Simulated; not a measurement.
# Ni4Hf2, PBE: a self-consistent calculation at fixed positions

Program: an electronic-structure code (development build), plane waves with its own PAW datasets. The cell is strained, with displaced atoms. It was generated, and needn't be a real material.

## Input

Lengths are in Å, energies in eV and positions fractional. Keys for the starting density, mixing and convergence are left out.

```yaml
crystal:
  lattice:
    - [0.000468, 3.527137, 3.528996]
    - [3.563689, -0.017942, 3.547405]
    - [3.548982, 3.53084, -0.003235]
  atoms:
    - { symbol: Ni, position: [0.654777, 0.624916, 0.591828] }
    - { symbol: Ni, position: [0.14181, 0.606351, 0.627775] }
    - { symbol: Ni, position: [0.610908, 0.62444, 0.091892] }
    - { symbol: Ni, position: [0.640982, 0.140815, 0.60125] }
    - { symbol: Hf, position: [0.031332, 0.969704, 0.965218] }
    - { symbol: Hf, position: [0.233125, 0.237874, 0.268614] }
kpoints:
  mp_grid: { grid: [5, 5, 5], shift: [0.0, 0.0, 0.0] }
magnetization:
  spin_polarized: false
scf:
  occupations: { method: gaussian, width: 0.0349 }
  lower_state_search: "off"
hamiltonian:
  pseudopotentials: { kind: paw }
  xc: pbe
basis:
  ecutwfc: 420
```

## Result

- Free energy: -54804.0072 eV per cell, -9134.0012 eV per atom (its zero depends on the PAW datasets)
- Energy extrapolated to zero smearing: -54804.0060 eV per cell
- Valence electrons: 124
- k-points at the start of the run: 63
- Spin: not polarised

Electrons near each atom are the smooth valence density's integral over a sphere (radii in Å: Ni 1.38, Hf 1.40). The spheres may overlap, only waves up to 11 Å⁻¹ are summed, and the values aren't ionic charges.

| Atom | Electrons |
|---|---|
| Ni 1 | 17.83 |
| Ni 2 | 17.82 |
| Ni 3 | 17.79 |
| Ni 4 | 17.82 |
| Hf 5 | 23.92 |
| Hf 6 | 23.93 |

Long-wave Fourier components of the smooth valence density, as its integral over the cell times exp(-iG·r), in electrons:

| h k l | d, Å | Re | Im |
|---|---|---|---|
| 0 1 0 | 4.113 | -2.41 | 2.77 |
| 0 0 1 | 4.090 | -5.45 | 4.29 |
| 1 1 1 | 4.085 | -0.17 | 1.18 |
| 1 0 0 | 4.084 | 1.78 | -1.89 |
| 0 1 1 | 3.556 | -0.88 | 8.51 |
| 1 1 0 | 3.540 | 1.69 | -3.58 |
| 1 0 1 | 3.538 | -1.47 | -0.10 |
| 1 2 1 | 2.514 | 28.5 | 14.7 |
| 1 -1 0 | 2.513 | 29.3 | -3.78 |
| 0 1 -1 | 2.510 | 30.2 | 7.14 |
| 1 0 -1 | 2.503 | 27.3 | -8.02 |
| 1 1 2 | 2.503 | 30.6 | -2.38 |
| 2 1 1 | 2.495 | 29.1 | 9.01 |
| 0 2 1 | 2.148 | 24.6 | 37.2 |

This state isn't known to be the ground state.
